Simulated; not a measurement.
# NEr3In, PBE: a self-consistent calculation at fixed positions

Program: an electronic-structure code (development build), plane waves with its own PAW datasets. The cell is a known structure type with other elements put in, at an estimated volume. It was generated, and needn't be a real material.

## Input

Lengths are in Å, energies in eV and positions fractional. Keys for the starting density, mixing and convergence are left out.

```yaml
crystal:
  lattice:
    - [4.742881, 0.0, 0.0]
    - [0.0, 4.742881, 0.0]
    - [0.0, 0.0, 4.742881]
  atoms:
    - { symbol: "N", position: [0.5, 0.5, 0.5] }
    - { symbol: Er, position: [0.5, 0.5, 0.0] }
    - { symbol: Er, position: [0.0, 0.5, 0.5] }
    - { symbol: Er, position: [0.5, 0.0, 0.5] }
    - { symbol: In, position: [0.0, 0.0, 0.0] }
kpoints:
  mp_grid: { grid: [4, 4, 4], shift: [0.5, 0.5, 0.5] }
magnetization:
  spin_polarized: false
scf:
  occupations: { method: fermi_dirac }
  lower_state_search: "off"
hamiltonian:
  pseudopotentials: { kind: paw }
  xc: pbe
basis:
  ecutwfc: 420
```

## Result

- Free energy: -42244.3136 eV per cell, -8448.8627 eV per atom (its zero depends on the PAW datasets)
- Energy extrapolated to zero smearing: -42243.5131 eV per cell
- Valence electrons: 84
- k-points at the start of the run: 4
- Spin: not polarised

Electrons near each atom are the smooth valence density's integral over a sphere (radii in Å: N 1.02, Er 1.40, In 1.40). The spheres may overlap, only waves up to 11 Å⁻¹ are summed, and the values aren't ionic charges.

| Atom | Electrons |
|---|---|
| N 1 | 4.88 |
| Er 2 | 20.12 |
| Er 3 | 20.12 |
| Er 4 | 20.12 |
| In 5 | 11.59 |

Long-wave Fourier components of the smooth valence density, as its integral over the cell times exp(-iG·r), in electrons:

| h k l | d, Å | Re | Im |
|---|---|---|---|
| 0 0 1 | 4.743 | -12.3 | 0.00 |
| 0 1 0 | 4.743 | -12.3 | 0.00 |
| 1 0 0 | 4.743 | -12.3 | 0.00 |
| 0 1 1 | 3.354 | -3.41 | 0.00 |
| 0 1 -1 | 3.354 | -3.41 | 0.00 |
| 1 0 1 | 3.354 | -3.41 | 0.00 |
| 1 0 -1 | 3.354 | -3.41 | 0.00 |
| 1 1 0 | 3.354 | -3.41 | 0.00 |
| 1 -1 0 | 3.354 | -3.41 | 0.00 |
| 1 1 1 | 2.738 | 44.6 | 0.00 |
| 1 1 -1 | 2.738 | 44.6 | 0.00 |
| 1 -1 1 | 2.738 | 44.6 | 0.00 |
| 1 -1 -1 | 2.738 | 44.6 | 0.00 |
| 0 0 2 | 2.371 | 45.2 | 0.00 |

This state isn't known to be the ground state.
